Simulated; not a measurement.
# FeSnRu2, r2SCAN: a self-consistent calculation at fixed positions

Program: an electronic-structure code (development build), plane waves with its own PAW datasets. The cell is strained, with displaced atoms. It was generated, and needn't be a real material.

## Input

Lengths are in Å, energies in eV and positions fractional. Keys for the starting density, mixing and convergence are left out.

```yaml
crystal:
  lattice:
    - [0.071305, 2.942118, 3.119524]
    - [2.95805, 0.084344, 3.106485]
    - [3.023606, 2.994636, 0.018788]
  atoms:
    - { symbol: Fe, position: [0.021382, 0.017527, 0.927851] }
    - { symbol: Sn, position: [0.460647, 0.526113, 0.52706] }
    - { symbol: Ru, position: [0.251098, 0.266639, 0.180859] }
    - { symbol: Ru, position: [0.742945, 0.69353, 0.722861] }
kpoints:
  mp_grid: { grid: [5, 5, 5], shift: [0.0, 0.5, 0.5] }
magnetization:
  spin_polarized: false
scf:
  occupations: { method: fermi_dirac }
  lower_state_search: "off"
hamiltonian:
  pseudopotentials: { kind: paw }
  xc: r2scan
basis:
  ecutwfc: 500
```

## Result

- Free energy: -22302.3498 eV per cell, -5575.5875 eV per atom (its zero depends on the PAW datasets)
- Energy extrapolated to zero smearing: -22302.2737 eV per cell
- Valence electrons: 62
- k-points at the start of the run: 63
- Spin: not polarised

Electrons near each atom are the smooth valence density's integral over a sphere (radii in Å: Fe 1.40, Sn 1.40, Ru 1.40). The spheres may overlap, only waves up to 11 Å⁻¹ are summed, and the values aren't ionic charges.

| Atom | Electrons |
|---|---|
| Fe 1 | 16.21 |
| Sn 2 | 13.16 |
| Ru 3 | 15.62 |
| Ru 4 | 15.69 |

Long-wave Fourier components of the smooth valence density, as the integral over the cell of the density times exp(-iG·r), in electrons:

| h k l | d, Å | Re | Im |
|---|---|---|---|
| 1 1 1 | 3.524 | 5.43 | 4.59 |
| 0 0 1 | 3.495 | 4.87 | 7.87 |
| 1 0 0 | 3.409 | 2.83 | -3.88 |
| 0 1 0 | 3.389 | -1.60 | -0.48 |
| 1 1 0 | 3.103 | 0.58 | -4.94 |
| 0 1 1 | 2.953 | 1.04 | -6.78 |
| 1 0 1 | 2.924 | 0.85 | -1.82 |
| 1 2 1 | 2.141 | 24.5 | 5.98 |
| 2 1 1 | 2.139 | 25.9 | 7.26 |
| 1 0 -1 | 2.138 | 24.8 | -6.22 |
| 1 1 2 | 2.128 | 21.8 | 12.7 |
| 0 1 -1 | 2.117 | 24.7 | -6.77 |
| 1 -1 0 | 2.031 | 24.9 | 0.69 |
| 2 2 1 | 1.867 | -0.04 | -2.46 |

This state isn't known to be the ground state. Spin polarisation was switched off, and a magnetic state may lie much lower.
